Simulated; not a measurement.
# RbNbO3, PBE: a self-consistent calculation at fixed positions

Program: an electronic-structure code (development build), plane waves with its own PAW datasets. The cell is strained, with displaced atoms. It was generated, and needn't be a real material.

## Input

Lengths are in Å, energies in eV and positions fractional. Keys for the starting density, mixing and convergence are left out.

```yaml
crystal:
  lattice:
    - [-4.099003, 0.001665, 0.000152]
    - [0.001102, -2.98834, 3.010269]
    - [-0.001325, 2.98724, 3.009177]
  atoms:
    - { symbol: Rb, position: [0.999499, 0.041691, 0.036163] }
    - { symbol: Nb, position: [0.532637, 0.525045, 0.529958] }
    - { symbol: O, position: [0.013005, 0.558144, 0.589008] }
    - { symbol: O, position: [0.482778, 0.122094, 0.578481] }
    - { symbol: O, position: [0.493443, 0.514508, 0.056079] }
kpoints:
  mp_grid: { grid: [5, 4, 4], shift: [0.0, 0.0, 0.0] }
magnetization:
  spin_polarized: false
scf:
  occupations: { method: cold, width: 0.1361 }
  lower_state_search: "off"
hamiltonian:
  pseudopotentials: { kind: paw }
  xc: pbe
basis:
  ecutwfc: 420
```

## Result

- Free energy: -9526.0890 eV per cell, -1905.2178 eV per atom (its zero depends on the PAW datasets)
- Energy extrapolated to zero smearing: -9526.0890 eV per cell
- Valence electrons: 40
- k-points at the start of the run: 42
- Spin: not polarised

Electrons near each atom are the smooth valence density's integral over a sphere (radii in Å: Rb 1.40, Nb 1.40, O 0.95). The spheres may overlap, only waves up to 11 Å⁻¹ are summed, and the values aren't ionic charges.

| Atom | Electrons |
|---|---|
| Rb 1 | 7.53 |
| Nb 2 | 12.00 |
| O 3 | 5.68 |
| O 4 | 5.79 |
| O 5 | 5.65 |

Long-wave Fourier components of the smooth valence density, as the integral over the cell of the density times exp(-iG·r), in electrons:

| h k l | d, Å | Re | Im |
|---|---|---|---|
| 0 1 0 | 4.242 | -9.51 | -1.49 |
| 0 0 1 | 4.240 | -7.01 | 3.76 |
| 1 0 0 | 4.099 | -7.83 | 0.58 |
| 0 1 1 | 3.010 | 7.26 | -1.51 |
| 0 1 -1 | 2.988 | 6.48 | 1.02 |
| 1 -1 0 | 2.948 | 7.75 | -3.42 |
| 1 0 1 | 2.948 | 6.24 | -1.01 |
| 1 1 0 | 2.947 | 6.95 | 1.15 |
| 1 0 -1 | 2.946 | 6.04 | -0.48 |
| 1 1 1 | 2.426 | 5.28 | -6.93 |
| 1 -1 -1 | 2.426 | 4.13 | 9.11 |
| 1 -1 1 | 2.415 | 8.82 | 0.92 |
| 1 1 -1 | 2.413 | 9.01 | 1.69 |
| 0 2 0 | 2.121 | 11.5 | -8.45 |

This state isn't known to be the ground state.
